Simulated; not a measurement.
# Tm2Cs2Sb6Co2, a composed functional: a self-consistent calculation at fixed positions

Program: an electronic-structure code (development build), plane waves with its own PAW datasets. The cell is disordered. It was generated, and needn't be a real material.

## Input

Lengths are in Å, energies in eV and positions fractional. Keys for the starting density, mixing and convergence are left out.

```yaml
crystal:
  lattice:
    - [8.263484, 0.728714, -0.93077]
    - [0.192715, 6.642385, -0.799475]
    - [2.166661, -0.381328, 7.081941]
  atoms:
    - { symbol: Tm, position: [0.681572, 0.975166, 0.31232] }
    - { symbol: Tm, position: [0.382601, 0.844437, 0.061342] }
    - { symbol: Cs, position: [0.785128, 0.461241, 0.967563] }
    - { symbol: Cs, position: [0.021187, 0.297945, 0.38083] }
    - { symbol: Sb, position: [0.565855, 0.445895, 0.601982] }
    - { symbol: Sb, position: [0.770447, 0.943278, 0.852493] }
    - { symbol: Sb, position: [0.131784, 0.085885, 0.752046] }
    - { symbol: Sb, position: [0.24446, 0.444953, 0.9098] }
    - { symbol: Sb, position: [0.368975, 0.767864, 0.48578] }
    - { symbol: Sb, position: [0.477702, 0.084131, 0.730008] }
    - { symbol: Co, position: [0.07271, 0.687533, 0.711611] }
    - { symbol: Co, position: [0.045592, 0.775927, 0.275606] }
kpoints:
  mp_grid: { grid: [3, 3, 3], shift: [0.0, 0.5, 0.0] }
magnetization:
  spin_polarized: false
scf:
  occupations: { method: fermi_dirac }
  lower_state_search: standard
hamiltonian:
  pseudopotentials: { kind: paw }
  xc: { exchange: r2scan, correlation: pbe }
basis:
  ecutwfc: 500
```

## Result

- Free energy: -86458.3571 eV per cell, -7204.8631 eV per atom (its zero depends on the PAW datasets)
- Energy extrapolated to zero smearing: -86457.8832 eV per cell
- Valence electrons: 188
- k-points at the start of the run: 14
- Spin: not polarised

Electrons near each atom are the smooth valence density's integral over a sphere (radii in Å: Tm 1.40, Cs 1.40, Sb 1.40, Co 1.39). The spheres may overlap, only waves up to 11 Å⁻¹ are summed, and the values aren't ionic charges.

| Atom | Electrons |
|---|---|
| Tm 1 | 20.79 |
| Tm 2 | 20.79 |
| Cs 3 | 6.74 |
| Cs 4 | 6.70 |
| Sb 5 | 13.08 |
| Sb 6 | 13.10 |
| Sb 7 | 13.13 |
| Sb 8 | 13.11 |
| Sb 9 | 13.09 |
| Sb 10 | 13.24 |
| Co 11 | 16.19 |
| Co 12 | 16.06 |

Long-wave Fourier components of the smooth valence density, as its integral over the cell times exp(-iG·r), in electrons:

| h k l | d, Å | Re | Im |
|---|---|---|---|
| 1 0 0 | 8.107 | -9.44 | -17.0 |
| 0 0 1 | 7.172 | 0.65 | 20.6 |
| 0 1 0 | 6.524 | 31.5 | 38.0 |
| 1 0 1 | 6.010 | 17.8 | -8.76 |
| 1 1 0 | 5.537 | 1.27 | 20.4 |
| 0 1 -1 | 5.340 | -18.2 | 15.2 |
| 1 0 -1 | 4.902 | -14.4 | -8.54 |
| 1 -1 0 | 4.725 | -29.8 | 8.79 |
| 1 -1 1 | 4.499 | 15.8 | 26.3 |
| 0 1 1 | 4.437 | 23.9 | -11.2 |
| 1 1 -1 | 4.421 | -9.71 | -4.27 |
| 1 1 1 | 4.345 | -17.0 | -7.74 |
| 2 0 0 | 4.053 | 5.53 | -17.1 |
| 2 0 1 | 3.882 | -18.7 | 26.9 |

This state isn't known to be the ground state.
